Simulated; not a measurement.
# Au2S6Cs2, PBEsol with spin-orbit coupling: a self-consistent calculation at fixed positions

Program: an electronic-structure code (development build), plane waves with its own PAW datasets. The cell is a known structure type with other elements put in, then strained and with its atoms displaced. It was generated, and needn't be a real material.

## Input

Lengths are in Å, energies in eV and positions fractional. Keys for the starting density, mixing and convergence are left out.

```yaml
crystal:
  lattice:
    - [6.179967, -0.016443, -0.011186]
    - [3.10747, -6.616218, -0.019165]
    - [2.764422, -0.02127, -6.709667]
  atoms:
    - { symbol: Au, position: [0.599888, 0.858485, 0.728692] }
    - { symbol: Au, position: [0.476714, 0.149276, 0.221141] }
    - { symbol: S, position: [0.153562, 0.591495, 0.787872] }
    - { symbol: S, position: [0.772527, 0.396748, 0.273718] }
    - { symbol: S, position: [0.816002, 0.841655, 0.909314] }
    - { symbol: S, position: [0.393724, 0.798164, 0.56727] }
    - { symbol: S, position: [0.186122, 0.216977, 0.047785] }
    - { symbol: S, position: [0.658333, 0.187927, 0.430962] }
    - { symbol: Cs, position: [0.200469, 0.686756, 0.281326] }
    - { symbol: Cs, position: [0.866466, 0.277193, 0.732536] }
kpoints:
  mp_grid: { grid: [4, 3, 3], shift: [0.0, 0.5, 0.0] }
magnetization:
  noncollinear: true
  spin_orbit: true
scf:
  occupations: { method: fermi_dirac }
hamiltonian:
  pseudopotentials: { kind: paw_fr }
  xc: pbesol
basis:
  ecutwfc: 420
```

## Result

- Free energy: -42580.3067 eV per cell, -4258.0307 eV per atom (its zero depends on the PAW datasets)
- Energy extrapolated to zero smearing: -42580.3029 eV per cell
- Valence electrons: 92
- k-points at the start of the run: 19
- Spin: spinor wavefunctions, with every site's spin moment under 0.01 μB

Electrons near each atom are the smooth valence density's integral over a sphere (radii in Å: Au 1.40, S 1.32, Cs 1.40). The spheres may overlap, only waves up to 11 Å⁻¹ are summed, and the values aren't ionic charges.

| Atom | Electrons |
|---|---|
| Au 1 | 18.12 |
| Au 2 | 17.87 |
| S 3 | 5.22 |
| S 4 | 5.44 |
| S 5 | 5.61 |
| S 6 | 5.30 |
| S 7 | 5.18 |
| S 8 | 5.59 |
| Cs 9 | 6.69 |
| Cs 10 | 6.69 |

Long-wave Fourier components of the smooth valence density, as its integral over the cell times exp(-iG·r), in electrons:

| h k l | d, Å | Re | Im |
|---|---|---|---|
| 0 0 1 | 6.705 | -1.02 | 1.33 |
| 0 1 0 | 6.608 | 16.0 | -1.77 |
| 1 1 0 | 5.248 | -18.4 | 7.61 |
| 1 0 0 | 5.235 | -22.2 | 7.44 |
| 1 1 1 | 5.098 | 4.88 | -2.67 |
| 1 0 1 | 5.074 | -6.89 | 2.81 |
| 0 1 1 | 4.716 | -24.2 | -1.95 |
| 0 1 -1 | 4.697 | 25.6 | -7.03 |
| 1 0 -1 | 3.566 | 16.3 | -8.35 |
| 1 1 -1 | 3.566 | -20.8 | 10.3 |
| 1 2 0 | 3.494 | -13.7 | 1.07 |
| 1 -1 0 | 3.482 | -18.4 | 5.23 |
| 1 2 1 | 3.452 | 23.7 | -1.67 |
| 1 -1 1 | 3.430 | -19.7 | 2.64 |

This state isn't known to be the ground state.
